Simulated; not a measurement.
# Ge2Tb2Ti2, PBE: a self-consistent calculation at fixed positions

Program: an electronic-structure code (development build), plane waves with its own PAW datasets. The cell is strained, with displaced atoms. It was generated, and needn't be a real material.

## Input

Lengths are in Å, energies in eV and positions fractional. Keys for the starting density, mixing and convergence are left out.

```yaml
crystal:
  lattice:
    - [3.917964, 0.00951, -0.022043]
    - [0.00951, 3.951046, 0.018795]
    - [-0.041669, 0.03553, 7.464314]
  atoms:
    - { symbol: Ge, position: [0.257814, 0.242215, 0.242575], spin: 0.0 }
    - { symbol: Ge, position: [0.745406, 0.768187, 0.760477], spin: 0.0 }
    - { symbol: Tb, position: [0.251061, 0.254232, 0.64667], spin: 6.0 }
    - { symbol: Tb, position: [0.754018, 0.751763, 0.350738], spin: 6.0 }
    - { symbol: Ti, position: [0.742074, 0.247528, 0.992128], spin: 1.0 }
    - { symbol: Ti, position: [0.251701, 0.751731, 0.996981], spin: 1.0 }
kpoints:
  mp_grid: { grid: [5, 5, 3], shift: [0.0, 0.0, 0.0] }
magnetization:
  spin_polarized: true
scf:
  occupations: { method: fermi_dirac }
hamiltonian:
  pseudopotentials: { kind: paw }
  xc: pbe
basis:
  ecutwfc: 420
```

## Result

- Free energy: -33480.5268 eV per cell, -5580.0878 eV per atom (its zero depends on the PAW datasets)
- Energy extrapolated to zero smearing: -33480.2977 eV per cell
- Valence electrons: 90
- k-points at the start of the run: 38
- Spin: collinear
- Total spin moment of the cell: about 12.1 μB

Electrons near each atom are the smooth valence density's integral over a sphere (radii in Å: Ge 1.40, Tb 1.40, Ti 1.40). The spheres may overlap, only waves up to 11 Å⁻¹ are summed, and the values aren't ionic charges. The spin moments are the program's own, from other spheres that don't overlap.

| Atom | Electrons | Spin moment, μB |
|---|---|---|
| Ge 1 | 13.29 | -0.01 |
| Ge 2 | 13.34 | -0.01 |
| Tb 3 | 16.82 | 6.05 |
| Tb 4 | 16.81 | 6.05 |
| Ti 5 | 11.09 | -0.23 |
| Ti 6 | 11.09 | -0.23 |

Long-wave Fourier components of the smooth valence density, as its integral over the cell times exp(-iG·r), in electrons:

| h k l | d, Å | Re | Im |
|---|---|---|---|
| 0 0 1 | 7.464 | 2.77 | 0.57 |
| 0 1 0 | 3.951 | 1.87 | -0.06 |
| 1 0 0 | 3.918 | -1.17 | -0.01 |
| 0 0 2 | 3.732 | -12.3 | 1.48 |
| 0 1 1 | 3.506 | 0.31 | 0.69 |
| 1 0 -1 | 3.485 | 0.04 | 0.49 |
| 0 1 -1 | 3.478 | 0.59 | 0.06 |
| 1 0 1 | 3.453 | -1.41 | 0.22 |
| 1 1 0 | 2.789 | -26.6 | 1.85 |
| 1 -1 0 | 2.775 | 26.4 | 0.25 |
| 0 1 2 | 2.726 | -23.2 | 0.28 |
| 1 0 -2 | 2.717 | 22.9 | -0.63 |
| 0 1 -2 | 2.700 | 20.5 | -0.71 |
| 1 0 2 | 2.687 | -22.2 | -0.03 |

This state isn't known to be the ground state. An open f shell has many self-consistent states, and a run often ends in a higher one.
